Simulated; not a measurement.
# TlCl, a composed functional: a self-consistent calculation at fixed positions

Program: an electronic-structure code (development build), plane waves with its own PAW datasets. The cell is a known structure type with other elements put in, at an estimated volume. It was generated, and needn't be a real material.

## Input

Lengths are in Å, energies in eV and positions fractional. Keys for the starting density, mixing and convergence are left out.

```yaml
crystal:
  lattice:
    - [-2.934149, 3.112577, 0.0]
    - [2.934149, 0.0, 3.443943]
    - [2.934149, 3.112577, 0.0]
  atoms:
    - { symbol: Tl, position: [0.0, 0.0, 0.0] }
    - { symbol: Cl, position: [0.5, 0.0, 0.5] }
kpoints:
  mp_grid: { grid: [5, 5, 5], shift: [0.5, 0.5, 0.5] }
magnetization:
  spin_polarized: false
scf:
  occupations: { method: fermi_dirac, width: 0.0177 }
  lower_state_search: "off"
hamiltonian:
  pseudopotentials: { kind: paw }
  xc: { exchange: pbe, correlation: lyp }
basis:
  ecutwfc: 420
```

## Result

- Free energy: -12512.0738 eV per cell, -6256.0369 eV per atom (its zero depends on the PAW datasets)
- Energy extrapolated to zero smearing: -12512.0738 eV per cell
- Valence electrons: 20
- k-points at the start of the run: 27
- Spin: not polarised

Electrons near each atom are the smooth valence density's integral over a sphere (radii in Å: Tl 1.40, Cl 1.28). The spheres may overlap, only waves up to 11 Å⁻¹ are summed, and the values aren't ionic charges.

| Atom | Electrons |
|---|---|
| Tl 1 | 11.16 |
| Cl 2 | 6.20 |

Long-wave Fourier components of the smooth valence density, as its integral over the cell times exp(-iG·r), in electrons:

| h k l | d, Å | Re | Im |
|---|---|---|---|
| 0 0 1 | 3.629 | 3.78 | 0.00 |
| 0 1 1 | 3.629 | 3.78 | 0.00 |
| 1 0 0 | 3.629 | 3.78 | 0.00 |
| 1 -1 0 | 3.629 | 3.78 | 0.00 |
| 0 1 0 | 3.444 | 12.1 | 0.00 |
| 1 0 1 | 3.113 | 10.9 | 0.00 |
| 1 -1 -1 | 2.934 | 10.2 | 0.00 |
| 1 1 1 | 2.309 | 7.08 | 0.00 |
| 1 -1 1 | 2.309 | 7.08 | 0.00 |
| 1 0 -1 | 2.233 | 6.63 | 0.00 |
| 1 -2 -1 | 2.233 | 6.63 | 0.00 |
| 0 1 2 | 2.135 | 6.03 | 0.00 |
| 2 -1 0 | 2.135 | 6.03 | 0.00 |
| 0 1 -1 | 2.022 | 2.51 | 0.00 |

This state isn't known to be the ground state.
